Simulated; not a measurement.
# P2Ag2K4, PBE: a self-consistent calculation at fixed positions

Program: an electronic-structure code (development build), plane waves with its own PAW datasets. The cell is strained, with displaced atoms. It was generated, and needn't be a real material.

## Input

Lengths are in Å, energies in eV and positions fractional. Keys for the starting density, mixing and convergence are left out.

```yaml
crystal:
  lattice:
    - [4.89353, 3.787495, -0.018299]
    - [4.881419, -3.772048, 0.002713]
    - [0.009472, 0.016288, -5.858949]
  atoms:
    - { symbol: P, position: [0.252609, 0.734434, 0.754291] }
    - { symbol: P, position: [0.771041, 0.218768, 0.235854] }
    - { symbol: Ag, position: [0.530789, 0.4898, 0.987113] }
    - { symbol: Ag, position: [0.499214, 0.467789, 0.490973] }
    - { symbol: K, position: [0.679593, 0.964769, 0.776938] }
    - { symbol: K, position: [0.308136, 0.013437, 0.290208] }
    - { symbol: K, position: [0.91666, 0.712272, 0.226901] }
    - { symbol: K, position: [0.041541, 0.34654, 0.755802] }
kpoints:
  mp_grid: { grid: [3, 3, 3], shift: [0.0, 0.0, 0.5] }
magnetization:
  spin_polarized: false
scf:
  occupations: { method: fermi_dirac }
  lower_state_search: "off"
hamiltonian:
  pseudopotentials: { kind: paw }
  xc: pbe
basis:
  ecutwfc: 420
```

## Result

- Free energy: -22846.0667 eV per cell, -2855.7583 eV per atom (its zero depends on the PAW datasets)
- Energy extrapolated to zero smearing: -22846.0666 eV per cell
- Valence electrons: 84
- k-points at the start of the run: 14
- Spin: not polarised

Electrons near each atom are the smooth valence density's integral over a sphere (radii in Å: P 1.39, Ag 1.40, K 1.40). The spheres may overlap, only waves up to 11 Å⁻¹ are summed, and the values aren't ionic charges.

| Atom | Electrons |
|---|---|
| P 1 | 4.48 |
| P 2 | 4.50 |
| Ag 3 | 18.19 |
| Ag 4 | 18.14 |
| K 5 | 7.87 |
| K 6 | 7.86 |
| K 7 | 7.88 |
| K 8 | 7.88 |

Long-wave Fourier components of the smooth valence density, as the integral over the cell of the density times exp(-iG·r), in electrons:

| h k l | d, Å | Re | Im |
|---|---|---|---|
| 1 0 0 | 5.989 | -25.4 | 4.72 |
| 0 1 0 | 5.971 | -24.5 | -2.34 |
| 0 0 1 | 5.859 | 1.19 | 0.63 |
| 1 1 0 | 4.887 | 21.8 | 1.50 |
| 1 0 1 | 4.202 | 0.89 | 5.48 |
| 0 1 -1 | 4.187 | -4.23 | 6.48 |
| 0 1 1 | 4.177 | 2.05 | -0.49 |
| 1 0 -1 | 4.175 | 2.11 | 6.68 |
| 1 -1 0 | 3.780 | 19.4 | -5.31 |
| 1 1 1 | 3.759 | -1.69 | -3.40 |
| 1 1 -1 | 3.747 | 1.15 | -0.96 |
| 1 -1 1 | 3.184 | -19.5 | -1.93 |
| 1 -1 -1 | 3.168 | 19.3 | 3.72 |
| 2 1 0 | 2.996 | -39.0 | -0.21 |

This state isn't known to be the ground state.
